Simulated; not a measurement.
# CuFeP2O7, r2SCAN: a self-consistent calculation at fixed positions

Program: an electronic-structure code (development build), plane waves with its own PAW datasets. The cell is a known structure type with other elements put in, at an estimated volume, with no exact symmetry. It was generated, and needn't be a real material.

## Input

Lengths are in Å, energies in eV and positions fractional. Keys for the starting density, mixing and convergence are left out.

```yaml
crystal:
  lattice:
    - [1.707837, -4.150136, 0.0]
    - [2.608999, 2.075352, 4.126697]
    - [-2.586059, -2.074783, 4.126697]
  atoms:
    - { symbol: Cu, position: [0.7229, 0.9193, 0.5309] }
    - { symbol: Fe, position: [0.7262, 0.2909, 0.905] }
    - { symbol: P, position: [0.312, 0.403, 0.425] }
    - { symbol: P, position: [0.134, 0.809, 0.019] }
    - { symbol: O, position: [0.005, 0.249, 0.598] }
    - { symbol: O, position: [0.481, 0.265, 0.261] }
    - { symbol: O, position: [0.507, 0.54, 0.583] }
    - { symbol: O, position: [0.222, 0.533, 0.15] }
    - { symbol: O, position: [0.447, 0.995, 0.846] }
    - { symbol: O, position: [0.963, 0.659, 0.87] }
    - { symbol: O, position: [0.94, 0.973, 0.145] }
kpoints:
  mp_grid: { grid: [4, 4, 4], shift: [0.0, 0.5, 0.0] }
magnetization:
  spin_polarized: false
scf:
  occupations: { method: gaussian, width: 0.0225 }
  lower_state_search: "off"
hamiltonian:
  pseudopotentials: { kind: paw }
  xc: r2scan
basis:
  ecutwfc: 500
```

## Result

- Free energy: -16613.9013 eV per cell, -1510.3547 eV per atom (its zero depends on the PAW datasets)
- Energy extrapolated to zero smearing: -16613.8992 eV per cell
- Valence electrons: 87
- k-points at the start of the run: 32
- Spin: not polarised

Electrons near each atom are the smooth valence density's integral over a sphere (radii in Å: Cu 1.40, Fe 1.40, P 1.39, O 0.95). The spheres may overlap, only waves up to 11 Å⁻¹ are summed, and the values aren't ionic charges.

| Atom | Electrons |
|---|---|
| Cu 1 | 18.47 |
| Fe 2 | 15.74 |
| P 3 | 10.18 |
| P 4 | 9.80 |
| O 5 | 6.00 |
| O 6 | 6.06 |
| O 7 | 5.92 |
| O 8 | 6.01 |
| O 9 | 5.93 |
| O 10 | 6.04 |
| O 11 | 5.93 |

Long-wave Fourier components of the smooth valence density, as its integral over the cell times exp(-iG·r), in electrons:

| h k l | d, Å | Re | Im |
|---|---|---|---|
| 0 1 0 | 5.056 | 6.64 | -6.76 |
| 0 0 1 | 5.043 | -1.06 | 9.43 |
| 1 0 0 | 4.309 | -3.23 | 20.4 |
| 0 1 1 | 4.127 | -7.86 | -4.68 |
| 1 -1 0 | 3.708 | -2.61 | 9.58 |
| 1 0 1 | 3.708 | -5.66 | -7.31 |
| 0 1 -1 | 3.192 | -8.82 | -8.58 |
| 1 -1 1 | 2.997 | -19.9 | -34.8 |
| 1 1 1 | 2.983 | 25.3 | -5.26 |
| 1 -1 -1 | 2.978 | -21.5 | -13.1 |
| 1 1 0 | 2.971 | 3.62 | 19.0 |
| 1 0 -1 | 2.966 | 18.6 | -5.80 |
| 0 2 1 | 2.529 | -9.87 | -12.3 |
| 0 2 0 | 2.528 | 3.01 | 13.1 |

This state isn't known to be the ground state.
